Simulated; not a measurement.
# CaCl6Pd, PBEsol with spin-orbit coupling: a self-consistent calculation at fixed positions

Program: an electronic-structure code (development build), plane waves with its own PAW datasets. The cell is a known structure type with other elements put in, at an estimated volume. It was generated, and needn't be a real material.

## Input

Lengths are in Å, energies in eV and positions fractional. Keys for the starting density, mixing and convergence are left out.

```yaml
crystal:
  lattice:
    - [3.232098, 5.598155, 0.0]
    - [-3.232098, 5.598155, 0.0]
    - [-3.232098, 1.866047, 6.057324]
  atoms:
    - { symbol: Ca, position: [0.5, 0.0, 0.5] }
    - { symbol: Cl, position: [0.249, 0.846, 0.79] }
    - { symbol: Cl, position: [0.905, 0.459, 0.79] }
    - { symbol: Cl, position: [0.636, 0.115, 0.79] }
    - { symbol: Cl, position: [0.751, 0.154, 0.21] }
    - { symbol: Cl, position: [0.095, 0.541, 0.21] }
    - { symbol: Cl, position: [0.364, 0.885, 0.21] }
    - { symbol: Pd, position: [0.0, 0.0, 0.0], spin: 1, spin_axis: [-0.45428, 0.26228, 0.85137] }
kpoints:
  mp_grid: { grid: [4, 4, 3], shift: [0.0, 0.5, 0.5] }
magnetization:
  noncollinear: true
  spin_orbit: true
scf:
  occupations: { method: fermi_dirac, width: 0.0885 }
hamiltonian:
  pseudopotentials: { kind: paw_fr }
  xc: pbesol
basis:
  ecutwfc: 420
```

## Result

- Free energy: -15075.5113 eV per cell, -1884.4389 eV per atom (its zero depends on the PAW datasets)
- Energy extrapolated to zero smearing: -15075.5095 eV per cell
- Valence electrons: 70
- k-points at the start of the run: 24
- Spin: spinor wavefunctions, with every site's spin moment under 0.01 μB

Electrons near each atom are the smooth valence density's integral over a sphere (radii in Å: Ca 1.40, Cl 1.28, Pd 1.40). The spheres may overlap, only waves up to 11 Å⁻¹ are summed, and the values aren't ionic charges.

| Atom | Electrons |
|---|---|
| Ca 1 | 8.38 |
| Cl 2 | 6.16 |
| Cl 3 | 6.16 |
| Cl 4 | 6.16 |
| Cl 5 | 6.16 |
| Cl 6 | 6.16 |
| Cl 7 | 6.16 |
| Pd 8 | 17.34 |

Long-wave Fourier components of the smooth valence density, as its integral over the cell times exp(-iG·r), in electrons:

| h k l | d, Å | Re | Im |
|---|---|---|---|
| 0 0 1 | 6.057 | 16.5 | 0.00 |
| 0 1 1 | 5.350 | 9.47 | 0.00 |
| 1 0 0 | 5.350 | 9.47 | 0.00 |
| 1 1 0 | 5.350 | 9.47 | 0.00 |
| 0 1 0 | 4.766 | 25.7 | 0.00 |
| 1 0 -1 | 4.766 | 25.7 | 0.00 |
| 1 1 1 | 4.766 | 25.7 | 0.00 |
| 1 1 -1 | 3.528 | 16.6 | 0.00 |
| 0 1 2 | 3.528 | 16.6 | 0.00 |
| 1 0 1 | 3.528 | 16.6 | 0.00 |
| 1 -1 -1 | 3.232 | 7.06 | 0.00 |
| 1 2 1 | 3.232 | 7.06 | 0.00 |
| 2 1 0 | 3.232 | 7.06 | 0.00 |
| 0 1 -1 | 3.048 | 5.81 | 0.00 |

This state isn't known to be the ground state.
